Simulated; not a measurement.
# Pd2Cr4O8, r2SCAN: a self-consistent calculation at fixed positions

Program: an electronic-structure code (development build), plane waves with its own PAW datasets. The cell is a slab in vacuum. It was generated, and needn't be a real material.

## Input

Lengths are in Å, energies in eV and positions fractional. Keys for the starting density, mixing and convergence are left out.

```yaml
crystal:
  lattice:
    - [6.227316, 0.0, 0.0]
    - [3.034849, 5.190597, 0.0]
    - [0.0, 0.0, 17.811654]
  atoms:
    - { symbol: Pd, position: [0.280122, 0.3235, 0.140744] }
    - { symbol: Pd, position: [0.971654, 0.944859, 0.076924] }
    - { symbol: Cr, position: [0.792456, 0.779095, 0.250385] }
    - { symbol: Cr, position: [0.806144, 0.253369, 0.246157] }
    - { symbol: Cr, position: [0.300736, 0.76178, 0.250983] }
    - { symbol: Cr, position: [0.619274, 0.633416, 0.11032] }
    - { symbol: O, position: [0.497951, 0.476537, 0.183208] }
    - { symbol: O, position: [0.786754, 0.335085, 0.033393] }
    - { symbol: O, position: [0.909195, 0.496231, 0.179284] }
    - { symbol: O, position: [0.96471, 0.9467, 0.197188] }
    - { symbol: O, position: [0.483575, 0.919228, 0.182475] }
    - { symbol: O, position: [0.788842, 0.771068, 0.035424] }
    - { symbol: O, position: [0.301804, 0.297898, 0.026833] }
    - { symbol: O, position: [0.339082, 0.773011, 0.048648] }
kpoints:
  mp_grid: { grid: [4, 4, 1], shift: [0.5, 0.5, 0.0] }
magnetization:
  spin_polarized: false
scf:
  occupations: { method: fermi_dirac }
  lower_state_search: "off"
hamiltonian:
  pseudopotentials: { kind: paw }
  xc: r2scan
basis:
  ecutwfc: 500
```

## Result

- Free energy: -32026.3985 eV per cell, -2287.5999 eV per atom (its zero depends on the PAW datasets)
- Energy extrapolated to zero smearing: -32025.9790 eV per cell
- Valence electrons: 140
- k-points at the start of the run: 8
- Spin: not polarised

Electrons near each atom are the smooth valence density's integral over a sphere (radii in Å: Pd 1.40, Cr 1.40, O 0.95). The spheres may overlap, only waves up to 11 Å⁻¹ are summed, and the values aren't ionic charges.

| Atom | Electrons |
|---|---|
| Pd 1 | 17.13 |
| Pd 2 | 17.11 |
| Cr 3 | 13.29 |
| Cr 4 | 13.45 |
| Cr 5 | 13.20 |
| Cr 6 | 14.00 |
| O 7 | 5.70 |
| O 8 | 5.36 |
| O 9 | 5.67 |
| O 10 | 5.71 |
| O 11 | 5.62 |
| O 12 | 5.39 |
| O 13 | 5.26 |
| O 14 | 5.49 |

Long-wave Fourier components of the smooth valence density, as its integral over the cell times exp(-iG·r), in electrons:

| h k l | d, Å | Re | Im |
|---|---|---|---|
| 0 0 1 | 17.812 | 70.5 | -99.0 |
| 0 0 2 | 8.906 | -25.7 | -70.7 |
| 0 0 3 | 5.937 | -22.1 | -2.93 |
| 1 0 0 | 5.376 | 3.87 | 11.6 |
| 1 1 0 | 5.304 | 11.8 | -3.27 |
| 0 1 0 | 5.191 | -1.50 | 16.3 |
| 1 0 1 | 5.147 | 11.5 | 0.29 |
| 1 0 -1 | 5.147 | -7.28 | 2.91 |
| 1 1 1 | 5.084 | -1.18 | -9.06 |
| 1 1 -1 | 5.084 | 5.92 | 9.36 |
| 0 1 1 | 4.983 | 11.6 | 6.16 |
| 0 1 -1 | 4.983 | -14.7 | 2.26 |
| 1 0 2 | 4.602 | 1.02 | -5.43 |
| 1 0 -2 | 4.602 | 3.56 | -7.81 |

This state isn't known to be the ground state.
